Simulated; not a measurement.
# Na2Ge2H2, r2SCAN: a self-consistent calculation at fixed positions

Program: an electronic-structure code (development build), plane waves with its own PAW datasets. The cell is a known structure type with other elements put in, at an estimated volume. It was generated, and needn't be a real material.

## Input

Lengths are in Å, energies in eV and positions fractional. Keys for the starting density, mixing and convergence are left out.

```yaml
crystal:
  lattice:
    - [3.987813, 0.0, 0.0]
    - [0.0, 3.987813, 0.0]
    - [0.0, 0.0, 7.112749]
  atoms:
    - { symbol: Na, position: [0.25, 0.25, 0.618] }
    - { symbol: Na, position: [0.75, 0.75, 0.382] }
    - { symbol: Ge, position: [0.25, 0.25, 0.217] }
    - { symbol: Ge, position: [0.75, 0.75, 0.783] }
    - { symbol: H, position: [0.75, 0.25, 0.0] }
    - { symbol: H, position: [0.25, 0.75, 0.0] }
kpoints:
  mp_grid: { grid: [5, 5, 3], shift: [0.0, 0.0, 0.5] }
magnetization:
  spin_polarized: false
scf:
  occupations: { method: fermi_dirac }
  lower_state_search: "off"
hamiltonian:
  pseudopotentials: { kind: paw }
  xc: r2scan
basis:
  ecutwfc: 500
```

## Result

- Free energy: -11610.5535 eV per cell, -1935.0923 eV per atom (its zero depends on the PAW datasets)
- Energy extrapolated to zero smearing: -11610.5028 eV per cell
- Valence electrons: 48
- k-points at the start of the run: 12
- Spin: not polarised

Electrons near each atom are the smooth valence density's integral over a sphere (radii in Å: Na 1.40, Ge 1.40, H 0.66). The spheres may overlap, only waves up to 11 Å⁻¹ are summed, and the values aren't ionic charges.

| Atom | Electrons |
|---|---|
| Na 1 | 8.34 |
| Na 2 | 8.34 |
| Ge 3 | 12.47 |
| Ge 4 | 12.47 |
| H 5 | 0.48 |
| H 6 | 0.48 |

Long-wave Fourier components of the smooth valence density, as its integral over the cell times exp(-iG·r), in electrons:

| h k l | d, Å | Re | Im |
|---|---|---|---|
| 0 0 1 | 7.113 | -5.06 | 0.00 |
| 0 0 2 | 3.556 | -16.5 | 0.00 |
| 0 1 1 | 3.478 | -10.8 | 0.00 |
| 0 1 -1 | 3.478 | 10.8 | 0.00 |
| 1 0 1 | 3.478 | -10.8 | 0.00 |
| 1 0 -1 | 3.478 | 10.8 | 0.00 |
| 1 1 0 | 2.820 | -30.1 | 0.00 |
| 1 -1 0 | 2.820 | 30.1 | 0.00 |
| 0 1 2 | 2.654 | -19.6 | 0.00 |
| 0 1 -2 | 2.654 | 19.6 | 0.00 |
| 1 0 2 | 2.654 | -19.6 | 0.00 |
| 1 0 -2 | 2.654 | 19.6 | 0.00 |
| 1 1 1 | 2.621 | 6.77 | 0.00 |
| 1 1 -1 | 2.621 | 6.77 | 0.00 |

This state isn't known to be the ground state.
